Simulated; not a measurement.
# HfF6Y2, PBE: a self-consistent calculation at fixed positions

Program: an electronic-structure code (development build), plane waves with its own PAW datasets. The cell is a known structure type with other elements put in, then strained and with its atoms displaced. It was generated, and needn't be a real material.

## Input

Lengths are in Å, energies in eV and positions fractional. Keys for the starting density, mixing and convergence are left out.

```yaml
crystal:
  lattice:
    - [2.615215, 4.724196, 0.097811]
    - [-2.655083, 4.747214, -0.102616]
    - [0.18772, -0.002598, 5.010812]
  atoms:
    - { symbol: Hf, position: [0.988995, 0.006116, 0.007268] }
    - { symbol: F, position: [0.668112, 0.317, 0.271157] }
    - { symbol: F, position: [0.023617, 0.658131, 0.258073] }
    - { symbol: F, position: [0.307414, 0.008401, 0.248364] }
    - { symbol: F, position: [0.992095, 0.332204, 0.751113] }
    - { symbol: F, position: [0.338544, 0.674581, 0.743309] }
    - { symbol: F, position: [0.678377, 0.988126, 0.734685] }
    - { symbol: "Y", position: [0.332264, 0.335358, 0.50385] }
    - { symbol: "Y", position: [0.669298, 0.652032, 0.523742] }
kpoints:
  mp_grid: { grid: [4, 4, 4], shift: [0.5, 0.0, 0.0] }
magnetization:
  spin_polarized: false
scf:
  occupations: { method: fermi_dirac }
  lower_state_search: "off"
hamiltonian:
  pseudopotentials: { kind: paw }
  xc: pbe
basis:
  ecutwfc: 420
```

## Result

- Free energy: -28274.7431 eV per cell, -3141.6381 eV per atom (its zero depends on the PAW datasets)
- Energy extrapolated to zero smearing: -28274.5931 eV per cell
- Valence electrons: 90
- k-points at the start of the run: 32
- Spin: not polarised

Electrons near each atom are the smooth valence density's integral over a sphere (radii in Å: Hf 1.40, F 0.96, Y 1.40). The spheres may overlap, only waves up to 11 Å⁻¹ are summed, and the values aren't ionic charges.

| Atom | Electrons |
|---|---|
| Hf 1 | 24.16 |
| F 2 | 6.84 |
| F 3 | 6.76 |
| F 4 | 6.75 |
| F 5 | 6.79 |
| F 6 | 6.83 |
| F 7 | 6.78 |
| Y 8 | 9.46 |
| Y 9 | 9.51 |

Long-wave Fourier components of the smooth valence density, as its integral over the cell times exp(-iG·r), in electrons:

| h k l | d, Å | Re | Im |
|---|---|---|---|
| 0 0 1 | 5.000 | 3.88 | 0.41 |
| 1 1 0 | 4.736 | 15.6 | 0.30 |
| 0 1 0 | 4.614 | 13.6 | -1.35 |
| 1 0 0 | 4.581 | 14.9 | 0.82 |
| 0 1 -1 | 3.509 | 27.8 | 1.31 |
| 1 0 1 | 3.494 | 23.0 | -1.66 |
| 1 1 -1 | 3.439 | 22.0 | 1.83 |
| 1 1 1 | 3.437 | 25.8 | -2.18 |
| 0 1 1 | 3.284 | 23.0 | -1.72 |
| 1 0 -1 | 3.273 | 26.9 | 2.30 |
| 1 2 0 | 2.717 | 11.1 | 0.02 |
| 2 1 0 | 2.697 | 9.30 | 1.57 |
| 1 -1 0 | 2.630 | 9.64 | 1.94 |
| 0 0 2 | 2.500 | -5.30 | -2.50 |

This state isn't known to be the ground state.
